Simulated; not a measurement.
# Pt2Na2Te6, r2SCAN0: a self-consistent calculation at fixed positions

Program: an electronic-structure code (development build), plane waves with its own PAW datasets. The cell is a known structure type with other elements put in, at an estimated volume. It was generated, and needn't be a real material.

## Input

Lengths are in Å, energies in eV and positions fractional. Keys for the starting density, mixing and convergence are left out.

```yaml
crystal:
  lattice:
    - [3.898303, 0.0, 0.0]
    - [1.949151, -6.468475, 0.0]
    - [0.0, 0.0, -9.514515]
  atoms:
    - { symbol: Pt, position: [0.0, 0.0, 0.0] }
    - { symbol: Pt, position: [0.0, 0.0, 0.5] }
    - { symbol: Na, position: [0.254, 0.492, 0.75] }
    - { symbol: Na, position: [0.746, 0.508, 0.25] }
    - { symbol: Te, position: [0.9276, 0.1448, 0.75] }
    - { symbol: Te, position: [0.0724, 0.8552, 0.25] }
    - { symbol: Te, position: [0.6273, 0.7454, 0.9424] }
    - { symbol: Te, position: [0.3727, 0.2546, 0.4424] }
    - { symbol: Te, position: [0.3727, 0.2546, 0.0576] }
    - { symbol: Te, position: [0.6273, 0.7454, 0.5576] }
kpoints:
  mp_grid: { grid: [3, 2, 1], shift: [0, 0, 0] }
magnetization:
  spin_polarized: false
scf:
  occupations: { method: fermi_dirac }
hamiltonian:
  pseudopotentials: { kind: paw }
  xc: r2scan0
basis:
  ecutwfc: 500
```

## Result

The hybrid ran on the mesh above. Its free energy and density were then corrected to a 5×3×2 mesh, by adding the change that an r2SCAN run showed between the two meshes.

- Free energy: -70015.3465 eV per cell, -7001.5347 eV per atom (its zero depends on the PAW datasets)
- Valence electrons: 150
- k-points at the start of the run: 4
- Spin: not polarised

Electrons near each atom are the smooth valence density's integral over a sphere (radii in Å: Pt 1.40, Na 1.40, Te 1.40). The spheres may overlap, only waves up to 11 Å⁻¹ are summed, and the values aren't ionic charges.

| Atom | Electrons |
|---|---|
| Pt 1 | 17.37 |
| Pt 2 | 17.37 |
| Na 3 | 8.35 |
| Na 4 | 8.35 |
| Te 5 | 14.18 |
| Te 6 | 14.18 |
| Te 7 | 14.21 |
| Te 8 | 14.21 |
| Te 9 | 14.21 |
| Te 10 | 14.21 |

Long-wave Fourier components of the smooth valence density, as its integral over the cell times exp(-iG·r), in electrons:

| h k l | d, Å | Re | Im |
|---|---|---|---|
| 0 1 0 | 6.468 | 31.0 | 0.00 |
| 0 1 1 | 5.349 | 3.01 | 0.00 |
| 0 1 -1 | 5.349 | -3.01 | 0.00 |
| 0 0 2 | 4.757 | 26.2 | 0.00 |
| 0 1 2 | 3.832 | 25.7 | 0.00 |
| 0 1 -2 | 3.832 | 25.7 | 0.00 |
| 1 0 0 | 3.732 | 14.0 | 0.00 |
| 1 1 0 | 3.732 | 14.0 | 0.00 |
| 1 0 1 | 3.475 | -6.01 | 0.00 |
| 1 0 -1 | 3.475 | 6.01 | 0.00 |
| 1 1 1 | 3.475 | 6.00 | 0.00 |
| 1 1 -1 | 3.475 | -6.00 | 0.00 |
| 0 2 0 | 3.234 | -8.20 | 0.00 |
| 0 2 1 | 3.062 | 17.6 | 0.00 |

This state isn't known to be the ground state.
